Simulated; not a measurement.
# Rh3BN, r2SCAN with spin-orbit coupling: a self-consistent calculation at fixed positions

Program: an electronic-structure code (development build), plane waves with its own PAW datasets. The cell is a known structure type with other elements put in, at an estimated volume. It was generated, and needn't be a real material.

## Input

Lengths are in Å, energies in eV and positions fractional. Keys for the starting density, mixing and convergence are left out.

```yaml
crystal:
  lattice:
    - [3.751593, 0.0, 0.0]
    - [0.0, 3.751593, 0.0]
    - [0.0, 0.0, 3.751593]
  atoms:
    - { symbol: Rh, position: [0.0, 0.5, 0.5] }
    - { symbol: Rh, position: [0.5, 0.0, 0.5] }
    - { symbol: Rh, position: [0.5, 0.5, 0.0] }
    - { symbol: B, position: [0.5, 0.5, 0.5] }
    - { symbol: "N", position: [0.0, 0.0, 0.0] }
kpoints:
  mp_grid: { grid: [5, 5, 5], shift: [0.5, 0.5, 0.5] }
magnetization:
  noncollinear: true
  spin_orbit: true
scf:
  occupations: { method: fermi_dirac }
hamiltonian:
  pseudopotentials: { kind: paw_fr }
  xc: r2scan
basis:
  ecutwfc: 500
```

## Result

- Free energy: -19758.9109 eV per cell, -3951.7822 eV per atom (its zero depends on the PAW datasets)
- Energy extrapolated to zero smearing: -19758.8390 eV per cell
- Valence electrons: 59
- k-points at the start of the run: 10
- Spin: spinor wavefunctions, with every site's spin moment under 0.01 μB

Electrons near each atom are the smooth valence density's integral over a sphere (radii in Å: Rh 1.40, B 1.15, N 1.02). The spheres may overlap, only waves up to 11 Å⁻¹ are summed, and the values aren't ionic charges.

| Atom | Electrons |
|---|---|
| Rh 1 | 17.00 |
| Rh 2 | 17.00 |
| Rh 3 | 17.00 |
| B 4 | 5.10 |
| N 5 | 4.35 |

Long-wave Fourier components of the smooth valence density, as its integral over the cell times exp(-iG·r), in electrons:

| h k l | d, Å | Re | Im |
|---|---|---|---|
| 0 0 1 | 3.752 | -10.5 | 0.00 |
| 0 1 0 | 3.752 | -10.5 | 0.00 |
| 1 0 0 | 3.752 | -10.5 | 0.00 |
| 0 1 1 | 2.653 | -5.45 | 0.00 |
| 0 1 -1 | 2.653 | -5.45 | 0.00 |
| 1 0 1 | 2.653 | -5.45 | 0.00 |
| 1 0 -1 | 2.653 | -5.45 | 0.00 |
| 1 1 0 | 2.653 | -5.45 | 0.00 |
| 1 -1 0 | 2.653 | -5.45 | 0.00 |
| 1 1 1 | 2.166 | 24.0 | 0.00 |
| 1 1 -1 | 2.166 | 24.0 | 0.00 |
| 1 -1 1 | 2.166 | 24.0 | 0.00 |
| 1 -1 -1 | 2.166 | 24.0 | 0.00 |
| 0 0 2 | 1.876 | 20.2 | 0.00 |

This state isn't known to be the ground state.
